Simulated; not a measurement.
# Cu2Sc2O4, a composed functional: a self-consistent calculation at fixed positions

Program: an electronic-structure code (development build), plane waves with its own PAW datasets. The cell is a known structure type with other elements put in, at an estimated volume. It was generated, and needn't be a real material.

## Input

Lengths are in Å, energies in eV and positions fractional. Keys for the starting density, mixing and convergence are left out.

```yaml
crystal:
  lattice:
    - [1.53634142, 2.66101948, 0.0]
    - [-1.53634142, 2.66101948, 0.0]
    - [0.0, 0.0, 11.77208285]
  atoms:
    - { symbol: Cu, position: [0.3333, 0.3334, 0.25] }
    - { symbol: Cu, position: [0.6666, 0.6667, 0.75] }
    - { symbol: Sc, position: [0.0, 0.0, 0.0] }
    - { symbol: Sc, position: [0.0, 0.0, 0.5] }
    - { symbol: O, position: [0.3333, 0.3334, 0.0818] }
    - { symbol: O, position: [0.6666, 0.6667, 0.5818] }
    - { symbol: O, position: [0.3333, 0.3334, 0.4182] }
    - { symbol: O, position: [0.6667, 0.6667, 0.9182] }
kpoints:
  mp_grid: { grid: [7, 7, 2], shift: [0.0, 0.0, 0.5] }
magnetization:
  spin_polarized: false
scf:
  occupations: { method: fermi_dirac }
  lower_state_search: "off"
hamiltonian:
  pseudopotentials: { kind: paw }
  xc: { exchange: { rpbe: 0.31, rpw86: 0.69 }, correlation: pbesol }
basis:
  ecutwfc: 420
```

## Result

- Free energy: -19913.5194 eV per cell, -2489.1899 eV per atom (its zero depends on the PAW datasets)
- Energy extrapolated to zero smearing: -19913.5194 eV per cell
- Valence electrons: 84
- k-points at the start of the run: 49
- Spin: not polarised

Electrons near each atom are the smooth valence density's integral over a sphere (radii in Å: Cu 1.40, Sc 1.40, O 0.95). The spheres may overlap, only waves up to 11 Å⁻¹ are summed, and the values aren't ionic charges.

| Atom | Electrons |
|---|---|
| Cu 1 | 18.47 |
| Cu 2 | 18.47 |
| Sc 3 | 10.58 |
| Sc 4 | 10.58 |
| O 5 | 5.82 |
| O 6 | 5.82 |
| O 7 | 5.82 |
| O 8 | 5.82 |

Long-wave Fourier components of the smooth valence density, as its integral over the cell times exp(-iG·r), in electrons:

| h k l | d, Å | Re | Im |
|---|---|---|---|
| 0 0 2 | 5.886 | -5.00 | 0.00 |
| 0 0 4 | 2.943 | 33.1 | 0.00 |
| 0 1 0 | 2.661 | -10.7 | 0.01 |
| 1 0 0 | 2.661 | -10.7 | -0.01 |
| 1 1 0 | 2.661 | -10.6 | 0.00 |
| 0 1 1 | 2.595 | -30.3 | 0.01 |
| 0 1 -1 | 2.595 | 30.3 | -0.01 |
| 1 0 1 | 2.595 | -30.3 | -0.01 |
| 1 0 -1 | 2.595 | 30.3 | 0.01 |
| 1 1 1 | 2.595 | 30.3 | 0.00 |
| 1 1 -1 | 2.595 | -30.3 | 0.00 |
| 0 1 2 | 2.425 | 19.4 | 0.00 |
| 0 1 -2 | 2.425 | 19.4 | 0.00 |
| 1 0 2 | 2.425 | 19.4 | 0.01 |

This state isn't known to be the ground state.
